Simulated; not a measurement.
# CaS, r2SCAN: a self-consistent calculation at fixed positions

Program: an electronic-structure code (development build), plane waves with its own PAW datasets. The cell matches entry 1011236 of the Crystallography Open Database, at 1.043 times its volume per atom.

## Input

Lengths are in Å, energies in eV and positions fractional. Keys for the starting density, mixing and convergence are left out.

```yaml
crystal:
  lattice:
    - [0.0, 2.882765, 2.882765]
    - [2.882765, 0.0, 2.882765]
    - [2.882765, 2.882765, 0.0]
  atoms:
    - { symbol: Ca, position: [0.0, 0.0, 0.0] }
    - { symbol: S, position: [0.5, 0.5, 0.5] }
kpoints:
  mp_grid: { grid: [5, 5, 5], shift: [0.0, 0.0, 0.0] }
magnetization:
  spin_polarized: false
scf:
  occupations: { method: gaussian, width: 0.0242 }
  lower_state_search: "off"
hamiltonian:
  pseudopotentials: { kind: paw }
  xc: r2scan
basis:
  ecutwfc: 500
```

## Result

- Free energy: -2732.3982 eV per cell, -1366.1991 eV per atom (its zero depends on the PAW datasets)
- Energy extrapolated to zero smearing: -2732.3982 eV per cell
- Valence electrons: 16
- k-points at the start of the run: 10
- Spin: not polarised

Electrons near each atom are the smooth valence density's integral over a sphere (radii in Å: Ca 1.40, S 1.32). The spheres may overlap, only waves up to 11 Å⁻¹ are summed, and the values aren't ionic charges.

| Atom | Electrons |
|---|---|
| Ca 1 | 8.40 |
| S 2 | 5.40 |

Long-wave Fourier components of the smooth valence density, as its integral over the cell times exp(-iG·r), in electrons:

| h k l | d, Å | Re | Im |
|---|---|---|---|
| 0 1 0 | 3.329 | 2.86 | 0.00 |
| 1 0 0 | 3.329 | 2.86 | 0.00 |
| 0 0 1 | 3.329 | 2.86 | 0.00 |
| 1 1 1 | 3.329 | 2.86 | 0.00 |
| 0 1 1 | 2.883 | 7.93 | 0.00 |
| 1 0 1 | 2.883 | 7.93 | 0.00 |
| 1 1 0 | 2.883 | 7.93 | 0.00 |
| 0 1 -1 | 2.038 | 4.51 | 0.00 |
| 1 0 -1 | 2.038 | 4.51 | 0.00 |
| 1 1 2 | 2.038 | 4.51 | 0.00 |
| 1 2 1 | 2.038 | 4.51 | 0.00 |
| 1 -1 0 | 2.038 | 4.51 | 0.00 |
| 2 1 1 | 2.038 | 4.51 | 0.00 |
| 0 1 2 | 1.738 | 2.58 | 0.00 |

This state isn't known to be the ground state.
